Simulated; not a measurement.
# Cu2O4Ag2, LDA with spin-orbit coupling: a self-consistent calculation at fixed positions

Program: an electronic-structure code (development build), plane waves with its own PAW datasets. The cell is strained, with displaced atoms. It was generated, and needn't be a real material.

## Input

Lengths are in Å, energies in eV and positions fractional. Keys for the starting density, mixing and convergence are left out.

```yaml
crystal:
  lattice:
    - [1.493903, 2.669958, 0.039079]
    - [-1.532167, 2.692049, 0.046288]
    - [-0.029403, 0.201025, 12.333826]
  atoms:
    - { symbol: Cu, position: [0.08109, 0.935011, 0.990967], spin: 1, spin_axis: [-0.00238, 0.0163, 0.99986] }
    - { symbol: Cu, position: [0.887339, 0.037495, 0.504361], spin: 1, spin_axis: [-0.00238, 0.0163, 0.99986] }
    - { symbol: O, position: [0.317707, 0.321509, 0.085977] }
    - { symbol: O, position: [0.645701, 0.727003, 0.591166] }
    - { symbol: O, position: [0.312649, 0.301865, 0.42488] }
    - { symbol: O, position: [0.658495, 0.661408, 0.925625] }
    - { symbol: Ag, position: [0.367445, 0.293522, 0.232601] }
    - { symbol: Ag, position: [0.670423, 0.605076, 0.752458] }
kpoints:
  mp_grid: { grid: [7, 7, 2], shift: [0.0, 0.0, 0.0] }
magnetization:
  noncollinear: true
  spin_orbit: true
scf:
  occupations: { method: fermi_dirac, width: 0.0352 }
hamiltonian:
  pseudopotentials: { kind: paw_fr }
  xc: lda
basis:
  ecutwfc: 420
```

## Result

- Free energy: -30244.4653 eV per cell, -3780.5582 eV per atom (its zero depends on the PAW datasets)
- Energy extrapolated to zero smearing: -30244.4509 eV per cell
- Valence electrons: 100
- k-points at the start of the run: 98
- Spin: spinor wavefunctions
- Total spin moment of the cell: about (0.0, 0.0, 0.1) μB

Electrons near each atom are the smooth valence density's integral over a sphere (radii in Å: Cu 1.40, O 0.95, Ag 1.40). The spheres may overlap, only waves up to 11 Å⁻¹ are summed, and the values aren't ionic charges. The spin moments are the program's own, under a smooth weight round each atom that overlaps its neighbours', so an atom can show some of a neighbour's spin and they needn't add up to the total.

| Atom | Electrons | Spin moment (x, y, z), μB |
|---|---|---|
| Cu 1 | 19.45 | -0.04, 0.06, 0.12 |
| Cu 2 | 19.33 | 0.04, -0.05, -0.09 |
| O 3 | 5.64 | -0.02, 0.03, 0.06 |
| O 4 | 5.58 | 0.02, -0.03, -0.04 |
| O 5 | 5.52 | 0.02, -0.03, -0.06 |
| O 6 | 5.67 | -0.02, 0.03, 0.07 |
| Ag 7 | 18.30 | 0.00, 0.00, 0.01 |
| Ag 8 | 18.10 | 0.00, 0.00, 0.00 |

Long-wave Fourier components of the smooth valence density, as the integral over the cell of the density times exp(-iG·r), in electrons:

| h k l | d, Å | Re | Im |
|---|---|---|---|
| 0 0 1 | 12.329 | 2.38 | 1.81 |
| 0 0 2 | 6.165 | 13.0 | -3.14 |
| 0 0 3 | 4.110 | -5.11 | 3.17 |
| 0 0 4 | 3.082 | 45.0 | 7.76 |
| 1 1 0 | 2.680 | 7.62 | 2.39 |
| 0 1 0 | 2.651 | 7.87 | -1.73 |
| 1 1 1 | 2.636 | 28.5 | -1.56 |
| 1 0 0 | 2.619 | 1.34 | 2.96 |
| 0 1 1 | 2.603 | -27.8 | 2.83 |
| 1 1 -1 | 2.601 | -24.2 | -12.7 |
| 0 1 -1 | 2.582 | 21.8 | 11.9 |
| 1 0 1 | 2.568 | -23.6 | -13.1 |
| 1 0 -1 | 2.556 | 24.8 | -17.6 |
| 1 1 2 | 2.487 | 30.6 | 9.01 |

This state isn't known to be the ground state.
